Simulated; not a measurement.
# B5IrSn, a composed functional: a self-consistent calculation at fixed positions

Program: an electronic-structure code (development build), plane waves with its own PAW datasets. The cell is a known structure type with other elements put in, at an estimated volume. It was generated, and needn't be a real material.

## Input

Lengths are in Å, energies in eV and positions fractional. Keys for the starting density, mixing and convergence are left out.

```yaml
crystal:
  lattice:
    - [3.49074, 0.0, 0.0]
    - [0.0, 3.49074, 0.0]
    - [0.0, 0.0, 5.593299]
  atoms:
    - { symbol: B, position: [0.5, 0.5, 0.0] }
    - { symbol: Ir, position: [0.0, 0.0, 0.5] }
    - { symbol: B, position: [0.5, 0.0, 0.29974] }
    - { symbol: B, position: [0.0, 0.5, 0.29974] }
    - { symbol: B, position: [0.5, 0.0, 0.70026] }
    - { symbol: B, position: [0.0, 0.5, 0.70026] }
    - { symbol: Sn, position: [0.0, 0.0, 0.0] }
kpoints:
  mp_grid: { grid: [5, 5, 3], shift: [0.5, 0.5, 0.0] }
magnetization:
  spin_polarized: false
scf:
  occupations: { method: methfessel_paxton, width: 0.0302 }
  lower_state_search: "off"
hamiltonian:
  pseudopotentials: { kind: paw }
  xc: { exchange: slater, correlation: pbe }
basis:
  ecutwfc: 420
```

## Result

- Free energy: -18117.0554 eV per cell, -2588.1508 eV per atom (its zero depends on the PAW datasets)
- Energy extrapolated to zero smearing: -18117.0553 eV per cell
- Valence electrons: 46
- k-points at the start of the run: 12
- Spin: not polarised

Electrons near each atom are the smooth valence density's integral over a sphere (radii in Å: B 1.15, Ir 1.40, Sn 1.40). The spheres may overlap, only waves up to 11 Å⁻¹ are summed, and the values aren't ionic charges.

| Atom | Electrons |
|---|---|
| B 1 | 2.56 |
| Ir 2 | 17.31 |
| B 3 | 2.96 |
| B 4 | 2.96 |
| B 5 | 2.96 |
| B 6 | 2.96 |
| Sn 7 | 12.83 |

Long-wave Fourier components of the smooth valence density, as its integral over the cell times exp(-iG·r), in electrons:

| h k l | d, Å | Re | Im |
|---|---|---|---|
| 0 0 1 | 5.593 | -3.29 | 0.00 |
| 0 1 0 | 3.491 | 18.9 | 0.00 |
| 1 0 0 | 3.491 | 18.9 | 0.00 |
| 0 1 1 | 2.961 | -3.06 | 0.00 |
| 0 1 -1 | 2.961 | -3.06 | 0.00 |
| 1 0 1 | 2.961 | -3.06 | 0.00 |
| 1 0 -1 | 2.961 | -3.06 | 0.00 |
| 0 0 2 | 2.797 | 14.3 | 0.00 |
| 1 1 0 | 2.468 | 12.0 | 0.00 |
| 1 -1 0 | 2.468 | 12.0 | 0.00 |
| 1 1 1 | 2.258 | 0.58 | 0.00 |
| 1 1 -1 | 2.258 | 0.58 | 0.00 |
| 1 -1 1 | 2.258 | 0.58 | 0.00 |
| 1 -1 -1 | 2.258 | 0.58 | 0.00 |

This state isn't known to be the ground state.
